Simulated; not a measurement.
# Cd2In4S8, PBE: a self-consistent calculation at fixed positions

Program: an electronic-structure code (development build), plane waves with its own PAW datasets. The cell is a known structure type with other elements put in, at an estimated volume. It was generated, and needn't be a real material.

## Input

Lengths are in Å, energies in eV and positions fractional. Keys for the starting density, mixing and convergence are left out.

```yaml
crystal:
  lattice:
    - [0.0, 5.372265, 5.372265]
    - [5.372265, 0.0, 5.372265]
    - [5.372265, 5.372265, 0.0]
  atoms:
    - { symbol: Cd, position: [0.0, 0.0, 0.0] }
    - { symbol: Cd, position: [0.25, 0.25, 0.25] }
    - { symbol: In, position: [0.625, 0.625, 0.625] }
    - { symbol: In, position: [0.125, 0.625, 0.625] }
    - { symbol: In, position: [0.625, 0.625, 0.125] }
    - { symbol: In, position: [0.625, 0.125, 0.625] }
    - { symbol: S, position: [0.388, 0.388, 0.388] }
    - { symbol: S, position: [0.414, 0.862, 0.862] }
    - { symbol: S, position: [0.388, 0.388, 0.836] }
    - { symbol: S, position: [0.862, 0.414, 0.862] }
    - { symbol: S, position: [0.836, 0.388, 0.388] }
    - { symbol: S, position: [0.862, 0.862, 0.862] }
    - { symbol: S, position: [0.388, 0.836, 0.388] }
    - { symbol: S, position: [0.862, 0.862, 0.414] }
kpoints:
  mp_grid: { grid: [3, 3, 3], shift: [0.0, 0.0, 0.0] }
magnetization:
  spin_polarized: false
scf:
  occupations: { method: fermi_dirac }
  lower_state_search: "off"
hamiltonian:
  pseudopotentials: { kind: paw }
  xc: pbe
basis:
  ecutwfc: 420
```

## Result

- Free energy: -46124.4978 eV per cell, -3294.6070 eV per atom (its zero depends on the PAW datasets)
- Energy extrapolated to zero smearing: -46124.4976 eV per cell
- Valence electrons: 140
- k-points at the start of the run: 4
- Spin: not polarised

Electrons near each atom are the smooth valence density's integral over a sphere (radii in Å: Cd 1.40, In 1.40, S 1.32). The spheres may overlap, only waves up to 11 Å⁻¹ are summed, and the values aren't ionic charges.

| Atom | Electrons |
|---|---|
| Cd 1 | 18.70 |
| Cd 2 | 18.70 |
| In 3 | 11.55 |
| In 4 | 11.55 |
| In 5 | 11.55 |
| In 6 | 11.55 |
| S 7 | 5.43 |
| S 8 | 5.43 |
| S 9 | 5.43 |
| S 10 | 5.43 |
| S 11 | 5.43 |
| S 12 | 5.43 |
| S 13 | 5.43 |
| S 14 | 5.43 |

Long-wave Fourier components of the smooth valence density, as its integral over the cell times exp(-iG·r), in electrons:

| h k l | d, Å | Re | Im |
|---|---|---|---|
| 0 0 1 | 6.203 | -1.24 | 1.24 |
| 0 1 0 | 6.203 | -1.24 | 1.24 |
| 1 0 0 | 6.203 | -1.24 | 1.24 |
| 1 1 1 | 6.203 | -1.24 | -1.24 |
| 0 1 -1 | 3.799 | 31.3 | 0.00 |
| 1 0 -1 | 3.799 | 31.3 | 0.00 |
| 1 1 2 | 3.799 | 31.3 | 0.00 |
| 1 2 1 | 3.799 | 31.3 | 0.00 |
| 1 -1 0 | 3.799 | 31.3 | 0.00 |
| 2 1 1 | 3.799 | 31.3 | 0.00 |
| 0 1 2 | 3.240 | 24.7 | 24.7 |
| 0 2 1 | 3.240 | 24.7 | 24.7 |
| 1 0 2 | 3.240 | 24.7 | 24.7 |
| 1 2 2 | 3.240 | 24.7 | -24.7 |

This state isn't known to be the ground state.
